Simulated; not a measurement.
# Ba2Ag4, LDA with spin-orbit coupling: a self-consistent calculation at fixed positions

Program: an electronic-structure code (development build), plane waves with its own PAW datasets. The cell is strained, with displaced atoms. It was generated, and needn't be a real material.

## Input

Lengths are in Å, energies in eV and positions fractional. Keys for the starting density, mixing and convergence are left out.

```yaml
crystal:
  lattice:
    - [-2.430979, 4.061741, 4.159278]
    - [4.907721, 0.014235, 0.013287]
    - [2.454103, 4.18563, -4.263817]
  atoms:
    - { symbol: Ba, position: [0.795783, 0.485934, 0.71037] }
    - { symbol: Ba, position: [0.214705, 0.457053, 0.276813] }
    - { symbol: Ag, position: [0.642026, 0.198139, 0.281046] }
    - { symbol: Ag, position: [0.214485, 0.160931, 0.875543] }
    - { symbol: Ag, position: [0.344348, 0.869513, 0.668559] }
    - { symbol: Ag, position: [0.790776, 0.849655, 0.109984] }
kpoints:
  mp_grid: { grid: [3, 4, 3], shift: [0.5, 0.0, 0.0] }
magnetization:
  noncollinear: true
  spin_orbit: true
scf:
  occupations: { method: fermi_dirac }
hamiltonian:
  pseudopotentials: { kind: paw_fr }
  xc: lda
basis:
  ecutwfc: 420
```

## Result

- Free energy: -41411.1177 eV per cell, -6901.8530 eV per atom (its zero depends on the PAW datasets)
- Energy extrapolated to zero smearing: -41411.0833 eV per cell
- Valence electrons: 96
- k-points at the start of the run: 19
- Spin: spinor wavefunctions, with every site's spin moment under 0.01 μB

Electrons near each atom are the smooth valence density's integral over a sphere (radii in Å: Ba 1.40, Ag 1.40). The spheres may overlap, only waves up to 11 Å⁻¹ are summed, and the values aren't ionic charges.

| Atom | Electrons |
|---|---|
| Ba 1 | 7.35 |
| Ba 2 | 7.35 |
| Ag 3 | 18.06 |
| Ag 4 | 18.06 |
| Ag 5 | 18.07 |
| Ag 6 | 18.06 |

Long-wave Fourier components of the smooth valence density, as the integral over the cell of the density times exp(-iG·r), in electrons:

| h k l | d, Å | Re | Im |
|---|---|---|---|
| 0 0 1 | 5.973 | 10.6 | -0.84 |
| 1 0 0 | 5.822 | -8.45 | -1.12 |
| 0 1 0 | 4.252 | 21.7 | -5.86 |
| 1 -1 -1 | 4.232 | 17.5 | 3.45 |
| 0 1 1 | 4.228 | 0.92 | 2.28 |
| 1 0 -1 | 4.217 | -21.5 | 2.13 |
| 1 -1 0 | 4.206 | -2.49 | -6.83 |
| 1 0 1 | 4.123 | 43.0 | 6.48 |
| 0 1 -1 | 3.005 | 13.1 | -5.19 |
| 1 -1 -2 | 2.998 | 14.7 | -1.67 |
| 0 0 2 | 2.987 | -21.9 | -6.22 |
| 0 1 2 | 2.980 | 32.4 | 3.34 |
| 1 1 0 | 2.973 | -9.48 | -1.13 |
| 1 -1 1 | 2.972 | 35.6 | 2.90 |

This state isn't known to be the ground state.
